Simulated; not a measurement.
# SeLu, a composed functional: a self-consistent calculation at fixed positions

Program: an electronic-structure code (development build), plane waves with its own PAW datasets. The cell is a known structure type with other elements put in, then strained and with its atoms displaced. It was generated, and needn't be a real material.

## Input

Lengths are in Å, energies in eV and positions fractional. Keys for the starting density, mixing and convergence are left out.

```yaml
crystal:
  lattice:
    - [0.014281, 2.880119, 2.867099]
    - [2.899027, -0.003704, 2.885084]
    - [2.867812, 2.866889, 0.02751]
  atoms:
    - { symbol: Se, position: [0.511932, 0.49303, 0.498402] }
    - { symbol: Lu, position: [0.963788, 0.028726, 0.982253] }
kpoints:
  mp_grid: { grid: [3, 3, 3], shift: [0, 0, 0] }
magnetization:
  spin_polarized: false
scf:
  occupations: { method: fermi_dirac }
hamiltonian:
  pseudopotentials: { kind: paw }
  xc:
    exchange: pbe
    correlation: pbe
    exx: { coeff: 0.163, omega: 0.193 }
basis:
  ecutwfc: 420
```

## Result

The hybrid ran on the mesh above. Its free energy and density were then corrected to a 5×5×6 mesh, by adding the change that a PBE run showed between the two meshes.

- Free energy: -20205.3694 eV per cell, -10102.6847 eV per atom (its zero depends on the PAW datasets)
- Valence electrons: 41
- k-points at the start of the run: 14
- Spin: not polarised

Electrons near each atom are the smooth valence density's integral over a sphere (radii in Å: Se 1.40, Lu 1.40). The spheres may overlap, only waves up to 11 Å⁻¹ are summed, and the values aren't ionic charges.

| Atom | Electrons |
|---|---|
| Se 1 | 15.22 |
| Lu 2 | 22.84 |

Long-wave Fourier components of the smooth valence density, as its integral over the cell times exp(-iG·r), in electrons:

| h k l | d, Å | Re | Im |
|---|---|---|---|
| 0 1 0 | 3.336 | 6.24 | -3.80 |
| 1 1 1 | 3.330 | 6.31 | 3.14 |
| 1 0 0 | 3.308 | 6.07 | 4.99 |
| 0 0 1 | 3.288 | 6.37 | 1.90 |
| 0 1 1 | 2.876 | 27.3 | -0.59 |
| 1 0 1 | 2.875 | 26.3 | 4.89 |
| 1 1 0 | 2.862 | 27.2 | 0.46 |
| 1 2 1 | 2.045 | 20.8 | -0.10 |
| 1 -1 0 | 2.039 | 19.6 | 4.13 |
| 2 1 1 | 2.032 | 19.7 | 4.04 |
| 1 1 2 | 2.027 | 20.1 | 3.30 |
| 0 1 -1 | 2.025 | 20.0 | -3.39 |
| 1 0 -1 | 2.013 | 20.4 | 0.80 |
| 0 2 1 | 1.743 | 3.77 | -3.31 |

This state isn't known to be the ground state.
